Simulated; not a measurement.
# MgAlF5, PBE: a self-consistent calculation at fixed positions

Program: an electronic-structure code (development build), plane waves with its own PAW datasets. The cell is strained, with displaced atoms. It was generated, and needn't be a real material.

## Input

Lengths are in Å, energies in eV and positions fractional. Keys for the starting density, mixing and convergence are left out.

```yaml
crystal:
  lattice:
    - [0.018649, -0.06903, 3.534672]
    - [3.580409, -3.10649, 1.846113]
    - [3.72078, 3.295247, -1.807856]
  atoms:
    - { symbol: Mg, position: [0.920988, 0.03419, 0.005345] }
    - { symbol: Al, position: [0.945588, 0.539278, 0.496576] }
    - { symbol: F, position: [0.935043, 0.758005, 0.69544] }
    - { symbol: F, position: [0.062028, 0.218654, 0.280022] }
    - { symbol: F, position: [0.555029, 0.470904, 0.561408] }
    - { symbol: F, position: [0.701379, 0.797933, 0.242174] }
    - { symbol: F, position: [0.351353, 0.250528, 0.854828] }
kpoints:
  mp_grid: { grid: [6, 4, 4], shift: [0.0, 0.0, 0.0] }
magnetization:
  spin_polarized: false
scf:
  occupations: { method: tetrahedron }
  lower_state_search: "off"
hamiltonian:
  pseudopotentials: { kind: paw }
  xc: pbe
basis:
  ecutwfc: 420
```

## Result

- Free energy: -6511.2618 eV per cell, -930.1803 eV per atom (its zero depends on the PAW datasets)
- Valence electrons: 48
- k-points at the start of the run: 52
- Spin: not polarised

Electrons near each atom are the smooth valence density's integral over a sphere (radii in Å: Mg 1.40, Al 1.40, F 0.96). The spheres may overlap, only waves up to 11 Å⁻¹ are summed, and the values aren't ionic charges.

| Atom | Electrons |
|---|---|
| Mg 1 | 10.09 |
| Al 2 | 6.17 |
| F 3 | 6.89 |
| F 4 | 6.80 |
| F 5 | 6.84 |
| F 6 | 6.83 |
| F 7 | 6.80 |

Long-wave Fourier components of the smooth valence density, as its integral over the cell times exp(-iG·r), in electrons:

| h k l | d, Å | Re | Im |
|---|---|---|---|
| 0 0 1 | 4.904 | 1.81 | 0.55 |
| 0 1 0 | 4.661 | 3.95 | -2.87 |
| 0 1 1 | 3.647 | 12.6 | -10.3 |
| 1 1 0 | 3.194 | -1.37 | 4.19 |
| 1 0 -1 | 3.164 | 1.69 | 2.06 |
| 0 1 -1 | 3.161 | 13.0 | -0.04 |
| 1 1 -1 | 3.136 | 12.8 | 1.13 |
| 1 0 0 | 3.034 | 6.62 | 6.42 |
| 0 0 2 | 2.452 | -4.28 | -0.90 |
| 1 0 -2 | 2.395 | -10.3 | 2.03 |
| 1 1 1 | 2.373 | -10.7 | 6.18 |
| 1 2 0 | 2.361 | -6.04 | -1.94 |
| 0 2 0 | 2.330 | -7.37 | 0.17 |
| 0 1 2 | 2.309 | 9.26 | -1.72 |

This state isn't known to be the ground state.
